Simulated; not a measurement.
# Cu4Hg2S4, a composed functional: a self-consistent calculation at fixed positions

Program: an electronic-structure code (development build), plane waves with its own PAW datasets. The cell is a known structure type with other elements put in, then strained and with its atoms displaced. It was generated, and needn't be a real material.

## Input

Lengths are in Å, energies in eV and positions fractional. Keys for the starting density, mixing and convergence are left out.

```yaml
crystal:
  lattice:
    - [3.817613, 0.019463, -0.046018]
    - [0.03857, 7.498548, -0.074848]
    - [-1.902612, -0.068143, 5.860861]
  atoms:
    - { symbol: Cu, position: [0.626015, 0.175263, 0.401832] }
    - { symbol: Cu, position: [0.442696, 0.688752, 0.130733] }
    - { symbol: Cu, position: [0.359804, 0.850724, 0.591022] }
    - { symbol: Cu, position: [0.5929, 0.348426, 0.893624] }
    - { symbol: Hg, position: [0.025292, 0.99325, 0.958992] }
    - { symbol: Hg, position: [0.021241, 0.50979, 0.509584] }
    - { symbol: S, position: [0.206037, 0.37075, 0.253299] }
    - { symbol: S, position: [0.828003, 0.880147, 0.254172] }
    - { symbol: S, position: [0.737315, 0.627341, 0.749323] }
    - { symbol: S, position: [0.163563, 0.126326, 0.696831] }
kpoints:
  mp_grid: { grid: [3, 2, 2], shift: [0, 0, 0] }
magnetization:
  spin_polarized: false
scf:
  occupations: { method: fermi_dirac, width: 0.0456 }
hamiltonian:
  pseudopotentials: { kind: paw }
  xc: { exchange: pbe, correlation: pbe, exx: { coeff: 0.159 } }
basis:
  ecutwfc: 420
```

## Result

The hybrid ran on the mesh above. Its free energy and density were then corrected to a 5×3×3 mesh, by adding the change that a PBE run showed between the two meshes.

- Free energy: -57734.4529 eV per cell, -5773.4453 eV per atom (its zero depends on the PAW datasets)
- Valence electrons: 140
- k-points at the start of the run: 8
- Spin: not polarised

Electrons near each atom are the smooth valence density's integral over a sphere (radii in Å: Cu 1.40, Hg 1.40, S 1.32). The spheres may overlap, only waves up to 11 Å⁻¹ are summed, and the values aren't ionic charges.

| Atom | Electrons |
|---|---|
| Cu 1 | 18.67 |
| Cu 2 | 18.62 |
| Cu 3 | 18.66 |
| Cu 4 | 18.35 |
| Hg 5 | 18.93 |
| Hg 6 | 18.95 |
| S 7 | 5.65 |
| S 8 | 5.67 |
| S 9 | 5.57 |
| S 10 | 5.74 |

Long-wave Fourier components of the smooth valence density, as its integral over the cell times exp(-iG·r), in electrons:

| h k l | d, Å | Re | Im |
|---|---|---|---|
| 0 1 0 | 7.497 | 1.85 | 2.18 |
| 0 0 1 | 5.837 | -5.73 | 2.55 |
| 0 1 -1 | 4.651 | 0.88 | -1.02 |
| 0 1 1 | 4.562 | 7.28 | 3.68 |
| 0 2 0 | 3.749 | -2.01 | 5.77 |
| 1 0 -1 | 3.640 | -7.38 | -2.12 |
| 1 0 0 | 3.617 | -16.6 | -1.68 |
| 1 1 -1 | 3.295 | 22.9 | -9.80 |
| 1 1 0 | 3.262 | 26.8 | -5.84 |
| 1 -1 -1 | 3.254 | 25.8 | -5.31 |
| 1 -1 0 | 3.253 | -19.2 | -4.54 |
| 0 2 -1 | 3.183 | 19.3 | -6.08 |
| 0 2 1 | 3.126 | -20.5 | 16.7 |
| 0 0 2 | 2.918 | 26.2 | 3.36 |

This state isn't known to be the ground state.
